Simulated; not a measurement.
# Ba4Br6, a composed functional: a self-consistent calculation at fixed positions

Program: an electronic-structure code (development build), plane waves with its own PAW datasets. The cell is a known structure type with other elements put in, at an estimated volume. It was generated, and needn't be a real material.

## Input

Lengths are in Å, energies in eV and positions fractional. Keys for the starting density, mixing and convergence are left out.

```yaml
crystal:
  lattice:
    - [7.876819, 0.0, 0.0]
    - [-3.93841, 6.821526, 0.0]
    - [-3.93841, 2.273838, 7.074554]
  atoms:
    - { symbol: Ba, position: [0.35007, 0.64993, 0.05021] }
    - { symbol: Ba, position: [0.14993, 0.85007, 0.44979] }
    - { symbol: Ba, position: [0.64993, 0.35007, 0.94979] }
    - { symbol: Ba, position: [0.85007, 0.14993, 0.55021] }
    - { symbol: Br, position: [0.5526, 0.75, 0.75] }
    - { symbol: Br, position: [0.25, 0.0526, 0.75] }
    - { symbol: Br, position: [0.9474, 0.4474, 0.75] }
    - { symbol: Br, position: [0.4474, 0.25, 0.25] }
    - { symbol: Br, position: [0.75, 0.9474, 0.25] }
    - { symbol: Br, position: [0.0526, 0.5526, 0.25] }
kpoints:
  mp_grid: { grid: [3, 3, 3], shift: [0.0, 0.0, 0.0] }
magnetization:
  spin_polarized: false
scf:
  occupations: { method: fermi_dirac }
  lower_state_search: "off"
hamiltonian:
  pseudopotentials: { kind: paw }
  xc: { exchange: { slater: 0.38, rpbe: 0.62 }, correlation: pbe }
basis:
  ecutwfc: 420
```

## Result

- Free energy: -39912.4564 eV per cell, -3991.2456 eV per atom (its zero depends on the PAW datasets)
- Energy extrapolated to zero smearing: -39912.3498 eV per cell
- Valence electrons: 82
- k-points at the start of the run: 6
- Spin: not polarised

Electrons near each atom are the smooth valence density's integral over a sphere (radii in Å: Ba 1.40, Br 1.40). The spheres may overlap, only waves up to 11 Å⁻¹ are summed, and the values aren't ionic charges.

| Atom | Electrons |
|---|---|
| Ba 1 | 7.42 |
| Ba 2 | 7.42 |
| Ba 3 | 7.42 |
| Ba 4 | 7.42 |
| Br 5 | 6.15 |
| Br 6 | 6.15 |
| Br 7 | 6.15 |
| Br 8 | 6.15 |
| Br 9 | 6.15 |
| Br 10 | 6.15 |

Long-wave Fourier components of the smooth valence density, as its integral over the cell times exp(-iG·r), in electrons:

| h k l | d, Å | Re | Im |
|---|---|---|---|
| 1 0 -1 | 5.738 | -12.7 | 0.00 |
| 0 1 1 | 5.738 | -12.7 | 0.00 |
| 1 -1 0 | 5.738 | -12.7 | 0.00 |
| 1 0 1 | 4.188 | -14.5 | 0.00 |
| 1 -1 -2 | 4.188 | -14.5 | 0.00 |
| 0 1 -1 | 4.188 | -14.5 | 0.00 |
| 2 -1 -1 | 3.938 | 8.29 | 0.00 |
| 1 1 0 | 3.938 | 8.29 | 0.00 |
| 1 -2 -1 | 3.938 | 8.29 | 0.00 |
| 0 0 2 | 3.537 | -8.03 | 0.00 |
| 1 1 1 | 3.441 | 18.1 | 0.00 |
| 2 -1 0 | 3.441 | -18.1 | 0.00 |
| 2 -1 -2 | 3.441 | 18.1 | 0.00 |
| 1 1 -1 | 3.441 | -18.1 | 0.00 |

This state isn't known to be the ground state.
